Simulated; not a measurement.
# MnKCs2F6, a composed functional: a self-consistent calculation at fixed positions

Program: an electronic-structure code (development build), plane waves with its own PAW datasets. The cell is strained, with displaced atoms. It was generated, and needn't be a real material.

## Input

Lengths are in Å, energies in eV and positions fractional. Keys for the starting density, mixing and convergence are left out.

```yaml
crystal:
  lattice:
    - [0.027875, 4.519765, 4.532897]
    - [4.569989, 0.020102, 4.540669]
    - [4.561448, 4.518995, 0.028644]
  atoms:
    - { symbol: Mn, position: [0.046536, 0.97428, 0.984686] }
    - { symbol: K, position: [0.502376, 0.480719, 0.502334] }
    - { symbol: Cs, position: [0.229236, 0.267447, 0.285993] }
    - { symbol: Cs, position: [0.745846, 0.750965, 0.723663] }
    - { symbol: F, position: [0.221587, 0.212268, 0.798196] }
    - { symbol: F, position: [0.753562, 0.820735, 0.228141] }
    - { symbol: F, position: [0.809536, 0.191104, 0.202855] }
    - { symbol: F, position: [0.232199, 0.779088, 0.75548] }
    - { symbol: F, position: [0.203349, 0.764963, 0.228886] }
    - { symbol: F, position: [0.792667, 0.18935, 0.793852] }
kpoints:
  mp_grid: { grid: [4, 4, 4], shift: [0.0, 0.5, 0.0] }
magnetization:
  spin_polarized: false
scf:
  occupations: { method: fermi_dirac, width: 0.017 }
  lower_state_search: "off"
hamiltonian:
  pseudopotentials: { kind: paw }
  xc: { exchange: { slater: 0.43, rpbe: 0.57 }, correlation: lda }
basis:
  ecutwfc: 420
```

## Result

- Free energy: -21567.5257 eV per cell, -2156.7526 eV per atom (its zero depends on the PAW datasets)
- Energy extrapolated to zero smearing: -21567.4965 eV per cell
- Valence electrons: 84
- k-points at the start of the run: 32
- Spin: not polarised

Electrons near each atom are the smooth valence density's integral over a sphere (radii in Å: Mn 1.40, K 1.40, Cs 1.40, F 0.96). The spheres may overlap, only waves up to 11 Å⁻¹ are summed, and the values aren't ionic charges.

| Atom | Electrons |
|---|---|
| Mn 1 | 15.19 |
| K 2 | 7.89 |
| Cs 3 | 6.72 |
| Cs 4 | 6.71 |
| F 5 | 6.72 |
| F 6 | 6.68 |
| F 7 | 6.69 |
| F 8 | 6.70 |
| F 9 | 6.73 |
| F 10 | 6.69 |

Long-wave Fourier components of the smooth valence density, as its integral over the cell times exp(-iG·r), in electrons:

| h k l | d, Å | Re | Im |
|---|---|---|---|
| 1 1 1 | 5.258 | 16.7 | -0.83 |
| 0 1 0 | 5.226 | 16.0 | 1.53 |
| 1 0 0 | 5.215 | 13.9 | -3.65 |
| 0 0 1 | 5.213 | 11.0 | 1.23 |
| 0 1 1 | 4.552 | 22.1 | 0.72 |
| 1 1 0 | 4.522 | 21.9 | 0.70 |
| 1 0 1 | 4.509 | 22.3 | -2.46 |
| 1 2 1 | 3.221 | 14.1 | 4.77 |
| 1 1 2 | 3.210 | 12.8 | -3.88 |
| 2 1 1 | 3.200 | 12.8 | -3.60 |
| 1 -1 0 | 3.197 | 12.9 | 1.08 |
| 1 0 -1 | 3.195 | 12.2 | -1.37 |
| 0 1 -1 | 3.186 | 14.1 | -1.19 |
| 1 2 2 | 2.751 | 2.36 | -1.16 |

This state isn't known to be the ground state.
